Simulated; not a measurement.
# Ho2Si4P4, r2SCAN: a self-consistent calculation at fixed positions

Program: an electronic-structure code (development build), plane waves with its own PAW datasets. The cell is a known structure type with other elements put in, at an estimated volume. It was generated, and needn't be a real material.

## Input

Lengths are in Å, energies in eV and positions fractional. Keys for the starting density, mixing and convergence are left out.

```yaml
crystal:
  lattice:
    - [6.418946, 0.0, 0.0]
    - [0.0, 6.418946, 0.0]
    - [0.0, 0.0, 4.249454]
  atoms:
    - { symbol: Ho, position: [0.0, 0.0, 0.0] }
    - { symbol: Ho, position: [0.5, 0.5, 0.0] }
    - { symbol: Si, position: [0.3626, 0.8626, 0.5] }
    - { symbol: Si, position: [0.1374, 0.3626, 0.5] }
    - { symbol: Si, position: [0.6374, 0.1374, 0.5] }
    - { symbol: Si, position: [0.8626, 0.6374, 0.5] }
    - { symbol: P, position: [0.162, 0.662, 0.5] }
    - { symbol: P, position: [0.338, 0.162, 0.5] }
    - { symbol: P, position: [0.838, 0.338, 0.5] }
    - { symbol: P, position: [0.662, 0.838, 0.5] }
kpoints:
  mp_grid: { grid: [3, 3, 4], shift: [0.0, 0.0, 0.0] }
magnetization:
  spin_polarized: false
scf:
  occupations: { method: fermi_dirac }
  lower_state_search: standard
hamiltonian:
  pseudopotentials: { kind: paw }
  xc: r2scan
basis:
  ecutwfc: 500
```

## Result

- Free energy: -28234.0792 eV per cell, -2823.4079 eV per atom (its zero depends on the PAW datasets)
- Energy extrapolated to zero smearing: -28233.6945 eV per cell
- Valence electrons: 78
- k-points at the start of the run: 19 (the crystal's symmetry wasn't imposed)
- Spin: not polarised

Electrons near each atom are the smooth valence density's integral over a sphere (radii in Å: Ho 1.40, Si 1.40, P 1.39). The spheres may overlap, only waves up to 11 Å⁻¹ are summed, and the values aren't ionic charges.

| Atom | Electrons |
|---|---|
| Ho 1 | 18.91 |
| Ho 2 | 18.91 |
| Si 3 | 5.14 |
| Si 4 | 5.14 |
| Si 5 | 5.14 |
| Si 6 | 5.14 |
| P 7 | 5.92 |
| P 8 | 5.92 |
| P 9 | 5.92 |
| P 10 | 5.92 |

Long-wave Fourier components of the smooth valence density, as its integral over the cell times exp(-iG·r), in electrons:

| h k l | d, Å | Re | Im |
|---|---|---|---|
| 1 1 0 | 4.539 | 26.0 | 0.00 |
| 1 -1 0 | 4.539 | 26.0 | 0.00 |
| 0 0 1 | 4.250 | 11.8 | 0.00 |
| 0 2 0 | 3.209 | 23.9 | 0.00 |
| 2 0 0 | 3.209 | 23.9 | 0.00 |
| 1 1 1 | 3.102 | 32.0 | 0.00 |
| 1 1 -1 | 3.102 | 32.0 | 0.00 |
| 1 -1 1 | 3.102 | 32.0 | 0.00 |
| 1 -1 -1 | 3.102 | 32.0 | 0.00 |
| 1 2 0 | 2.871 | -2.06 | 0.00 |
| 1 -2 0 | 2.871 | 2.06 | 0.00 |
| 2 1 0 | 2.871 | 2.06 | 0.00 |
| 2 -1 0 | 2.871 | -2.06 | 0.00 |
| 0 2 1 | 2.561 | 26.8 | 0.00 |

This state isn't known to be the ground state.
